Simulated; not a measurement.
# V2Br6Rb2, r2SCAN +U: a self-consistent calculation at fixed positions

Program: an electronic-structure code (development build), plane waves with its own PAW datasets. The cell is a known structure type with other elements put in, at an estimated volume. It was generated, and needn't be a real material.

## Input

Lengths are in Å, energies in eV and positions fractional. Keys for the starting density, mixing and convergence are left out.

```yaml
crystal:
  lattice:
    - [0.0, 5.33974892, 5.33974892]
    - [5.33974892, 0.0, 5.33974892]
    - [5.33974892, 5.33974892, 0.0]
  atoms:
    - { symbol: V, position: [0.0, 0.0, 0.0], spin: 3.0 }
    - { symbol: V, position: [0.5, 0.5, 0.5], spin: -3.0 }
    - { symbol: Br, position: [0.75, 0.25, 0.25] }
    - { symbol: Br, position: [0.25, 0.75, 0.75] }
    - { symbol: Br, position: [0.25, 0.75, 0.25] }
    - { symbol: Br, position: [0.75, 0.25, 0.75] }
    - { symbol: Br, position: [0.25, 0.25, 0.75] }
    - { symbol: Br, position: [0.75, 0.75, 0.25] }
    - { symbol: Rb, position: [0.25, 0.25, 0.25] }
    - { symbol: Rb, position: [0.75, 0.75, 0.75] }
kpoints:
  mp_grid: { grid: [3, 3, 3], shift: [0.0, 0.0, 0.0] }
magnetization:
  spin_polarized: true
scf:
  occupations: { method: gaussian, width: 0.0247 }
hamiltonian:
  pseudopotentials: { kind: paw }
  xc: r2scan
  hubbard:
    projectors: all-electron-ortho-atomic
    sites: [{ species: V, l: d, u_eff: 5.39 }]
basis:
  ecutwfc: 500
```

## Result

- Free energy: -29159.8623 eV per cell, -2915.9862 eV per atom (its zero depends on the PAW datasets)
- Energy extrapolated to zero smearing: -29159.8623 eV per cell
- Valence electrons: 86
- k-points at the start of the run: 4
- Spin: collinear
- Total spin moment of the cell: about 0.0 μB

Electrons near each atom are the smooth valence density's integral over a sphere (radii in Å: V 1.40, Br 1.40, Rb 1.40). The spheres may overlap, only waves up to 11 Å⁻¹ are summed, and the values aren't ionic charges. The spin moments are the program's own, from other spheres that don't overlap.

| Atom | Electrons | Spin moment, μB |
|---|---|---|
| V 1 | 11.66 | 2.66 |
| V 2 | 11.66 | -2.66 |
| Br 3 | 6.19 | 0.00 |
| Br 4 | 6.19 | 0.00 |
| Br 5 | 6.19 | 0.00 |
| Br 6 | 6.19 | 0.00 |
| Br 7 | 6.19 | 0.00 |
| Br 8 | 6.19 | 0.00 |
| Rb 9 | 7.44 | 0.00 |
| Rb 10 | 7.44 | 0.00 |

Long-wave Fourier components of the smooth valence density, as its integral over the cell times exp(-iG·r), in electrons:

| h k l | d, Å | Re | Im |
|---|---|---|---|
| 0 1 1 | 5.340 | 19.0 | 0.00 |
| 1 0 1 | 5.340 | 19.0 | 0.00 |
| 1 1 0 | 5.340 | 19.0 | 0.00 |
| 1 2 1 | 3.776 | 21.2 | 0.00 |
| 2 1 1 | 3.776 | 21.2 | 0.00 |
| 0 1 -1 | 3.776 | 21.2 | 0.00 |
| 1 0 -1 | 3.776 | 21.2 | 0.00 |
| 1 1 2 | 3.776 | 21.2 | 0.00 |
| 1 -1 0 | 3.776 | 21.2 | 0.00 |
| 0 0 2 | 3.083 | -10.0 | 0.00 |
| 0 2 0 | 3.083 | -10.0 | 0.00 |
| 2 0 0 | 3.083 | -10.0 | 0.00 |
| 2 2 2 | 3.083 | -10.0 | 0.00 |
| 0 2 2 | 2.670 | 35.8 | 0.00 |

This state isn't known to be the ground state.
